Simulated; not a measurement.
# F2Rh2Sn8, r2SCAN with spin-orbit coupling: a self-consistent calculation at fixed positions

Program: an electronic-structure code (development build), plane waves with its own PAW datasets. The cell is a known structure type with other elements put in, then strained and with its atoms displaced. It was generated, and needn't be a real material.

## Input

Lengths are in Å, energies in eV and positions fractional. Keys for the starting density, mixing and convergence are left out.

```yaml
crystal:
  lattice:
    - [0.025268, 6.459798, -0.016798]
    - [6.577433, 0.025268, 0.001082]
    - [3.300417, 3.257023, -5.699076]
  atoms:
    - { symbol: F, position: [0.983624, 0.000876, 0.009293] }
    - { symbol: F, position: [0.491992, 0.492506, 0.024913] }
    - { symbol: Rh, position: [0.254016, 0.235773, 0.482469] }
    - { symbol: Rh, position: [0.776962, 0.758077, 0.472444] }
    - { symbol: Sn, position: [0.719017, 0.552311, 0.253888] }
    - { symbol: Sn, position: [0.554097, 0.02975, 0.216806] }
    - { symbol: Sn, position: [0.025136, 0.187948, 0.266824] }
    - { symbol: Sn, position: [0.18857, 0.701869, 0.269964] }
    - { symbol: Sn, position: [0.775302, 0.303413, 0.72911] }
    - { symbol: Sn, position: [0.014793, 0.803243, 0.73074] }
    - { symbol: Sn, position: [0.450716, 0.966703, 0.748129] }
    - { symbol: Sn, position: [0.286504, 0.461801, 0.737742] }
kpoints:
  mp_grid: { grid: [3, 3, 3], shift: [0.0, 0.5, 0.0] }
magnetization:
  noncollinear: true
  spin_orbit: true
scf:
  occupations: { method: gaussian, width: 0.0141 }
hamiltonian:
  pseudopotentials: { kind: paw_fr }
  xc: r2scan
basis:
  ecutwfc: 500
```

## Result

- Free energy: -62662.1874 eV per cell, -5221.8489 eV per atom (its zero depends on the PAW datasets)
- Energy extrapolated to zero smearing: -62662.1870 eV per cell
- Valence electrons: 160
- k-points at the start of the run: 14
- Spin: spinor wavefunctions, with every site's spin moment under 0.01 μB

Electrons near each atom are the smooth valence density's integral over a sphere (radii in Å: F 0.96, Rh 1.40, Sn 1.40). The spheres may overlap, only waves up to 11 Å⁻¹ are summed, and the values aren't ionic charges.

| Atom | Electrons |
|---|---|
| F 1 | 6.71 |
| F 2 | 6.67 |
| Rh 3 | 16.32 |
| Rh 4 | 16.44 |
| Sn 5 | 12.21 |
| Sn 6 | 12.20 |
| Sn 7 | 12.26 |
| Sn 8 | 12.30 |
| Sn 9 | 12.25 |
| Sn 10 | 12.28 |
| Sn 11 | 12.18 |
| Sn 12 | 12.20 |

Long-wave Fourier components of the smooth valence density, as its integral over the cell times exp(-iG·r), in electrons:

| h k l | d, Å | Re | Im |
|---|---|---|---|
| 0 1 0 | 5.696 | 3.50 | 1.30 |
| 0 1 1 | 5.694 | 4.53 | -1.41 |
| 0 0 1 | 5.691 | -20.9 | -5.34 |
| 1 0 1 | 5.630 | 0.72 | -0.65 |
| 1 0 0 | 5.606 | 4.43 | -1.65 |
| 1 1 1 | 4.627 | 16.4 | 6.16 |
| 1 -1 0 | 4.591 | 16.1 | -5.75 |
| 1 1 2 | 3.596 | -11.2 | -4.26 |
| 1 1 0 | 3.584 | -8.39 | 4.01 |
| 1 -1 1 | 3.580 | -9.57 | -3.91 |
| 1 -1 -1 | 3.566 | -16.2 | 11.8 |
| 0 2 1 | 3.289 | 0.44 | 3.00 |
| 0 1 -1 | 3.287 | -1.52 | -0.16 |
| 0 1 2 | 3.286 | -1.89 | -3.13 |

This state isn't known to be the ground state.
